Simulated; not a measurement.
# Cr4Te4, PBE: a self-consistent calculation at fixed positions

Program: an electronic-structure code (development build), plane waves with its own PAW datasets. The cell is strained, with displaced atoms. It was generated, and needn't be a real material.

## Input

Lengths are in Å, energies in eV and positions fractional. Keys for the starting density, mixing and convergence are left out.

```yaml
crystal:
  lattice:
    - [6.097171, 3.508188, 0.010553]
    - [-2.02231, 3.490728, -0.000551]
    - [4.068402, 0.012738, 6.273699]
  atoms:
    - { symbol: Cr, position: [0.00459, 0.996977, 0.996003] }
    - { symbol: Cr, position: [0.488564, 0.511512, 0.007388] }
    - { symbol: Cr, position: [0.237952, 0.764268, 0.506026] }
    - { symbol: Cr, position: [0.751654, 0.250836, 0.507909] }
    - { symbol: Te, position: [0.037525, 0.625312, 0.254307] }
    - { symbol: Te, position: [0.538707, 0.133212, 0.263408] }
    - { symbol: Te, position: [0.448951, 0.873368, 0.756734] }
    - { symbol: Te, position: [0.95639, 0.360615, 0.758651] }
kpoints:
  mp_grid: { grid: [3, 5, 3], shift: [0.0, 0.0, 0.5] }
magnetization:
  spin_polarized: false
scf:
  occupations: { method: fermi_dirac }
  lower_state_search: "off"
hamiltonian:
  pseudopotentials: { kind: paw }
  xc: pbe
basis:
  ecutwfc: 420
```

## Result

- Free energy: -41426.5197 eV per cell, -5178.3150 eV per atom (its zero depends on the PAW datasets)
- Energy extrapolated to zero smearing: -41426.1265 eV per cell
- Valence electrons: 120
- k-points at the start of the run: 23
- Spin: not polarised

Electrons near each atom are the smooth valence density's integral over a sphere (radii in Å: Cr 1.40, Te 1.40). The spheres may overlap, only waves up to 11 Å⁻¹ are summed, and the values aren't ionic charges.

| Atom | Electrons |
|---|---|
| Cr 1 | 13.15 |
| Cr 2 | 13.08 |
| Cr 3 | 13.13 |
| Cr 4 | 13.10 |
| Te 5 | 14.16 |
| Te 6 | 14.13 |
| Te 7 | 14.15 |
| Te 8 | 14.17 |

Long-wave Fourier components of the smooth valence density, as its integral over the cell times exp(-iG·r), in electrons:

| h k l | d, Å | Re | Im |
|---|---|---|---|
| 0 0 1 | 6.268 | -0.20 | 0.86 |
| 1 0 1 | 6.143 | 0.42 | -0.41 |
| 1 0 0 | 6.127 | 1.32 | -1.75 |
| 0 1 -1 | 3.841 | -1.75 | -0.53 |
| 0 1 0 | 3.840 | 1.22 | -0.05 |
| 1 0 2 | 3.597 | 0.54 | -0.10 |
| 1 0 -1 | 3.588 | -0.52 | -2.09 |
| 2 0 1 | 3.517 | 19.2 | 0.97 |
| 1 -1 1 | 3.504 | 18.8 | 2.36 |
| 1 1 0 | 3.495 | 21.6 | -1.23 |
| 0 0 2 | 3.134 | -0.24 | 1.97 |
| 2 0 2 | 3.071 | -32.5 | 2.36 |
| 2 0 0 | 3.063 | 32.6 | 1.45 |
| 1 -1 2 | 3.061 | 32.4 | -2.13 |

This state isn't known to be the ground state.
